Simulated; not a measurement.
# Cd2Sb4Se6Br4, r2SCAN: a self-consistent calculation at fixed positions

Program: an electronic-structure code (development build), plane waves with its own PAW datasets. The cell is strained, with displaced atoms. It was generated, and needn't be a real material.

## Input

Lengths are in Å, energies in eV and positions fractional. Keys for the starting density, mixing and convergence are left out.

```yaml
crystal:
  lattice:
    - [0.04066, 3.970946, -0.032294]
    - [10.100543, -1.879439, -0.002814]
    - [-4.403533, 2.024156, -10.3197]
  atoms:
    - { symbol: Cd, position: [0.333185, 0.158699, 0.455874] }
    - { symbol: Cd, position: [0.670367, 0.8436, 0.554704] }
    - { symbol: Sb, position: [0.049053, 0.304843, 0.220998] }
    - { symbol: Sb, position: [0.975963, 0.695209, 0.78067] }
    - { symbol: Sb, position: [0.701149, 0.319386, 0.901813] }
    - { symbol: Sb, position: [0.290632, 0.688338, 0.084561] }
    - { symbol: Se, position: [0.327794, 0.506935, 0.862926] }
    - { symbol: Se, position: [0.66832, 0.491379, 0.145776] }
    - { symbol: Se, position: [0.120581, 0.179659, 0.966098] }
    - { symbol: Se, position: [0.870308, 0.820959, 0.025396] }
    - { symbol: Se, position: [0.485055, 0.147344, 0.215256] }
    - { symbol: Se, position: [0.552128, 0.860442, 0.783743] }
    - { symbol: Br, position: [0.197571, 0.073381, 0.644167] }
    - { symbol: Br, position: [0.793114, 0.926174, 0.338348] }
    - { symbol: Br, position: [0.902795, 0.351805, 0.546664] }
    - { symbol: Br, position: [0.101775, 0.665041, 0.453474] }
kpoints:
  mp_grid: { grid: [5, 2, 2], shift: [0.5, 0.0, 0.5] }
magnetization:
  spin_polarized: false
scf:
  occupations: { method: gaussian, width: 0.0219 }
  lower_state_search: "off"
hamiltonian:
  pseudopotentials: { kind: paw }
  xc: r2scan
basis:
  ecutwfc: 500
```

## Result

- Free energy: -86580.6039 eV per cell, -5411.2877 eV per atom (its zero depends on the PAW datasets)
- Energy extrapolated to zero smearing: -86580.6039 eV per cell
- Valence electrons: 224
- k-points at the start of the run: 10
- Spin: not polarised

Electrons near each atom are the smooth valence density's integral over a sphere (radii in Å: Cd 1.40, Sb 1.40, Se 1.40, Br 1.40). The spheres may overlap, only waves up to 11 Å⁻¹ are summed, and the values aren't ionic charges.

| Atom | Electrons |
|---|---|
| Cd 1 | 18.68 |
| Cd 2 | 18.74 |
| Sb 3 | 13.07 |
| Sb 4 | 13.07 |
| Sb 5 | 12.99 |
| Sb 6 | 13.09 |
| Se 7 | 15.16 |
| Se 8 | 15.02 |
| Se 9 | 15.09 |
| Se 10 | 15.17 |
| Se 11 | 15.19 |
| Se 12 | 15.17 |
| Br 13 | 6.17 |
| Br 14 | 6.11 |
| Br 15 | 6.13 |
| Br 16 | 6.17 |

Long-wave Fourier components of the smooth valence density, as the integral over the cell of the density times exp(-iG·r), in electrons:

| h k l | d, Å | Re | Im |
|---|---|---|---|
| 0 0 1 | 10.311 | 28.8 | 2.03 |
| 0 1 0 | 9.305 | 6.16 | -0.16 |
| 0 1 -1 | 8.851 | 0.31 | 0.22 |
| 0 1 1 | 5.857 | -61.5 | 1.94 |
| 0 1 -2 | 5.522 | -5.98 | 3.07 |
| 0 0 2 | 5.155 | 15.2 | 0.36 |
| 0 2 -1 | 5.050 | 15.2 | 0.46 |
| 0 2 0 | 4.653 | -40.8 | 2.02 |
| 0 2 -2 | 4.426 | -25.4 | -2.34 |
| 0 1 2 | 3.906 | 28.5 | -0.31 |
| 1 0 0 | 3.882 | -9.97 | 1.59 |
| 1 -1 1 | 3.865 | -13.2 | 2.57 |
| 1 0 1 | 3.789 | 6.29 | 1.41 |
| 0 1 -3 | 3.736 | -20.7 | 5.53 |

This state isn't known to be the ground state.
